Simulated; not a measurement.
# YPd2Sn, PBE: a self-consistent calculation at fixed positions

Program: an electronic-structure code (development build), plane waves with its own PAW datasets. The cell is strained, with displaced atoms. It was generated, and needn't be a real material.

## Input

Lengths are in Å, energies in eV and positions fractional. Keys for the starting density, mixing and convergence are left out.

```yaml
crystal:
  lattice:
    - [-0.000331, 3.368402, 3.364418]
    - [3.36999, -0.004734, 3.368822]
    - [3.364891, 3.367707, 0.000365]
  atoms:
    - { symbol: "Y", position: [0.513249, 0.501408, 0.493771] }
    - { symbol: Pd, position: [0.252944, 0.236763, 0.26238] }
    - { symbol: Pd, position: [0.741803, 0.753105, 0.75458] }
    - { symbol: Sn, position: [0.011014, 0.003287, 0.00082] }
kpoints:
  mp_grid: { grid: [5, 5, 5], shift: [0.5, 0.0, 0.5] }
magnetization:
  spin_polarized: false
scf:
  occupations: { method: fermi_dirac, width: 0.0151 }
  lower_state_search: "off"
hamiltonian:
  pseudopotentials: { kind: paw }
  xc: pbe
basis:
  ecutwfc: 420
```

## Result

- Free energy: -23822.0039 eV per cell, -5955.5010 eV per atom (its zero depends on the PAW datasets)
- Energy extrapolated to zero smearing: -23822.0032 eV per cell
- Valence electrons: 61
- k-points at the start of the run: 63
- Spin: not polarised

Electrons near each atom are the smooth valence density's integral over a sphere (radii in Å: Y 1.40, Pd 1.40, Sn 1.40). The spheres may overlap, only waves up to 11 Å⁻¹ are summed, and the values aren't ionic charges.

| Atom | Electrons |
|---|---|
| Y 1 | 8.98 |
| Pd 2 | 17.35 |
| Pd 3 | 17.35 |
| Sn 4 | 12.31 |

Long-wave Fourier components of the smooth valence density, as the integral over the cell of the density times exp(-iG·r), in electrons:

| h k l | d, Å | Re | Im |
|---|---|---|---|
| 0 1 0 | 3.895 | 4.51 | -0.10 |
| 1 0 0 | 3.888 | 2.12 | -0.13 |
| 1 1 1 | 3.887 | 3.27 | -0.57 |
| 0 0 1 | 3.887 | 2.41 | -0.29 |
| 1 0 1 | 3.370 | -10.5 | 0.00 |
| 0 1 1 | 3.368 | -10.5 | 0.50 |
| 1 1 0 | 3.366 | -10.5 | -2.60 |
| 1 -1 0 | 2.384 | 28.9 | -0.88 |
| 0 1 -1 | 2.383 | 28.8 | 1.31 |
| 1 2 1 | 2.382 | 28.8 | -0.47 |
| 2 1 1 | 2.380 | 28.8 | -1.35 |
| 1 1 2 | 2.380 | 28.8 | -1.78 |
| 1 0 -1 | 2.379 | 28.8 | 0.43 |
| 1 -1 1 | 2.034 | 0.72 | -0.06 |

This state isn't known to be the ground state.
